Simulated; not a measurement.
# SbMn2Na3O6, r2SCAN: a self-consistent calculation at fixed positions

Program: an electronic-structure code (development build), plane waves with its own PAW datasets. The cell is disordered. It was generated, and needn't be a real material.

## Input

Lengths are in Å, energies in eV and positions fractional. Keys for the starting density, mixing and convergence are left out.

```yaml
crystal:
  lattice:
    - [5.613328, -0.92591, 0.484549]
    - [-1.159786, 5.91122, 0.470972]
    - [0.322377, -0.470113, 4.83506]
  atoms:
    - { symbol: Sb, position: [0.686942, 0.662617, 0.690806] }
    - { symbol: Mn, position: [0.702725, 0.102763, 0.700544] }
    - { symbol: Mn, position: [0.479081, 0.321178, 0.069961] }
    - { symbol: Na, position: [0.992703, 0.562684, 0.077344] }
    - { symbol: Na, position: [0.236501, 0.322573, 0.616562] }
    - { symbol: Na, position: [0.659208, 0.870644, 0.201447] }
    - { symbol: O, position: [0.146199, 0.705419, 0.620188] }
    - { symbol: O, position: [0.358777, 0.97478, 0.509942] }
    - { symbol: O, position: [0.916874, 0.455604, 0.546233] }
    - { symbol: O, position: [0.037338, 0.188841, 0.101753] }
    - { symbol: O, position: [0.044549, 0.926818, 0.547019] }
    - { symbol: O, position: [0.24459, 0.946771, 0.167365] }
kpoints:
  mp_grid: { grid: [4, 3, 4], shift: [0.0, 0.5, 0.0] }
magnetization:
  spin_polarized: false
scf:
  occupations: { method: methfessel_paxton, width: 0.1044 }
  lower_state_search: "off"
hamiltonian:
  pseudopotentials: { kind: paw }
  xc: r2scan
basis:
  ecutwfc: 500
```

## Result

- Free energy: -22160.7108 eV per cell, -1846.7259 eV per atom (its zero depends on the PAW datasets)
- Energy extrapolated to zero smearing: -22160.7104 eV per cell
- Valence electrons: 108
- k-points at the start of the run: 26
- Spin: not polarised

Electrons near each atom are the smooth valence density's integral over a sphere (radii in Å: Sb 1.40, Mn 1.40, Na 1.40, O 0.95). The spheres may overlap, only waves up to 11 Å⁻¹ are summed, and the values aren't ionic charges.

| Atom | Electrons |
|---|---|
| Sb 1 | 13.33 |
| Mn 2 | 14.18 |
| Mn 3 | 14.15 |
| Na 4 | 8.49 |
| Na 5 | 8.54 |
| Na 6 | 8.56 |
| O 7 | 5.50 |
| O 8 | 5.50 |
| O 9 | 5.62 |
| O 10 | 5.43 |
| O 11 | 5.55 |
| O 12 | 5.37 |

Long-wave Fourier components of the smooth valence density, as its integral over the cell times exp(-iG·r), in electrons:

| h k l | d, Å | Re | Im |
|---|---|---|---|
| 0 1 0 | 5.678 | 3.72 | -3.93 |
| 1 0 0 | 5.295 | -1.85 | 7.21 |
| 0 0 1 | 4.800 | -5.37 | 11.0 |
| 1 -1 0 | 4.766 | 1.24 | -7.63 |
| 1 0 1 | 3.889 | -18.9 | 1.12 |
| 0 1 1 | 3.718 | -7.16 | -13.2 |
| 0 1 -1 | 3.615 | -6.91 | -5.73 |
| 1 -1 1 | 3.614 | -0.54 | -4.67 |
| 1 1 0 | 3.345 | -14.1 | 7.13 |
| 1 0 -1 | 3.296 | 4.34 | 1.54 |
| 1 -1 -1 | 3.189 | 9.06 | -3.27 |
| 1 -2 0 | 2.957 | -8.74 | 11.8 |
| 1 1 1 | 2.915 | -4.03 | 9.44 |
| 0 2 0 | 2.839 | -0.18 | 2.01 |

This state isn't known to be the ground state.
